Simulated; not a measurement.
# B3N6LiSr4, a composed functional: a self-consistent calculation at fixed positions

Program: an electronic-structure code (development build), plane waves with its own PAW datasets. The cell is a slab in vacuum. It was generated, and needn't be a real material.

## Input

Lengths are in Å, energies in eV and positions fractional. Keys for the starting density, mixing and convergence are left out.

```yaml
crystal:
  lattice:
    - [6.318497, 0.0, 0.0]
    - [-1.71331, 5.993379, 0.0]
    - [0.0, 0.0, 20.48637637]
  atoms:
    - { symbol: B, position: [0.217398, 0.830788, 0.46691459] }
    - { symbol: B, position: [0.978148, 0.114622, 0.58273869] }
    - { symbol: B, position: [0.694077, 0.366073, 0.46258066] }
    - { symbol: "N", position: [0.075309, 0.910777, 0.41490988] }
    - { symbol: "N", position: [0.818762, 0.940693, 0.58249416] }
    - { symbol: "N", position: [0.30224, 0.73251, 0.5131867] }
    - { symbol: "N", position: [0.17992, 0.286432, 0.57724892] }
    - { symbol: "N", position: [0.782056, 0.21834, 0.41685432] }
    - { symbol: "N", position: [0.603565, 0.411076, 0.50883837] }
    - { symbol: Li, position: [0.488806, 0.584183, 0.57888959] }
    - { symbol: Sr, position: [0.186175, 0.329857, 0.46830904] }
    - { symbol: Sr, position: [0.447937, 0.099881, 0.57663463] }
    - { symbol: Sr, position: [0.97073, 0.60457, 0.58509012] }
    - { symbol: Sr, position: [0.703099, 0.814873, 0.46676821] }
kpoints:
  mp_grid: { grid: [3, 3, 1], shift: [0.5, 0.0, 0.0] }
magnetization:
  spin_polarized: false
scf:
  occupations: { method: fermi_dirac }
  lower_state_search: "off"
hamiltonian:
  pseudopotentials: { kind: paw }
  xc: { exchange: { slater: 0.32, rpbe: 0.68 }, correlation: pbe }
efield:
  axis: 3
  dipole_correction: true
  amplitude: 0.146
basis:
  ecutwfc: 420
```

## Result

- Free energy: -16959.1084 eV per cell, -1211.3649 eV per atom (its zero depends on the PAW datasets)
- Energy extrapolated to zero smearing: -16959.0356 eV per cell
- Valence electrons: 82
- k-points at the start of the run: 5
- Spin: not polarised

Electrons near each atom are the smooth valence density's integral over a sphere (radii in Å: B 1.15, N 1.02, Li 1.40, Sr 1.40). The spheres may overlap, only waves up to 11 Å⁻¹ are summed, and the values aren't ionic charges.

| Atom | Electrons |
|---|---|
| B 1 | 3.91 |
| B 2 | 4.46 |
| B 3 | 4.57 |
| N 4 | 4.66 |
| N 5 | 5.15 |
| N 6 | 5.16 |
| N 7 | 5.07 |
| N 8 | 4.69 |
| N 9 | 5.37 |
| Li 10 | 2.99 |
| Sr 11 | 8.22 |
| Sr 12 | 8.25 |
| Sr 13 | 8.11 |
| Sr 14 | 8.17 |

Long-wave Fourier components of the smooth valence density, as its integral over the cell times exp(-iG·r), in electrons:

| h k l | d, Å | Re | Im |
|---|---|---|---|
| 0 0 1 | 20.486 | -74.4 | 7.33 |
| 0 0 2 | 10.243 | 54.2 | -11.5 |
| 0 0 3 | 6.829 | -28.4 | 11.0 |
| 1 0 0 | 6.075 | 4.68 | 0.17 |
| 0 1 0 | 5.993 | 2.66 | -2.52 |
| 1 0 1 | 5.824 | -1.28 | -0.52 |
| 1 0 -1 | 5.824 | -4.98 | 0.92 |
| 0 1 1 | 5.752 | -1.60 | 0.70 |
| 0 1 -1 | 5.752 | -1.66 | 3.24 |
| 1 0 2 | 5.225 | -4.19 | 0.36 |
| 1 0 -2 | 5.225 | 2.44 | -2.60 |
| 0 1 2 | 5.173 | -1.22 | 1.54 |
| 0 1 -2 | 5.173 | -0.97 | -2.56 |
| 0 0 4 | 5.122 | 4.72 | -6.41 |

This state isn't known to be the ground state.
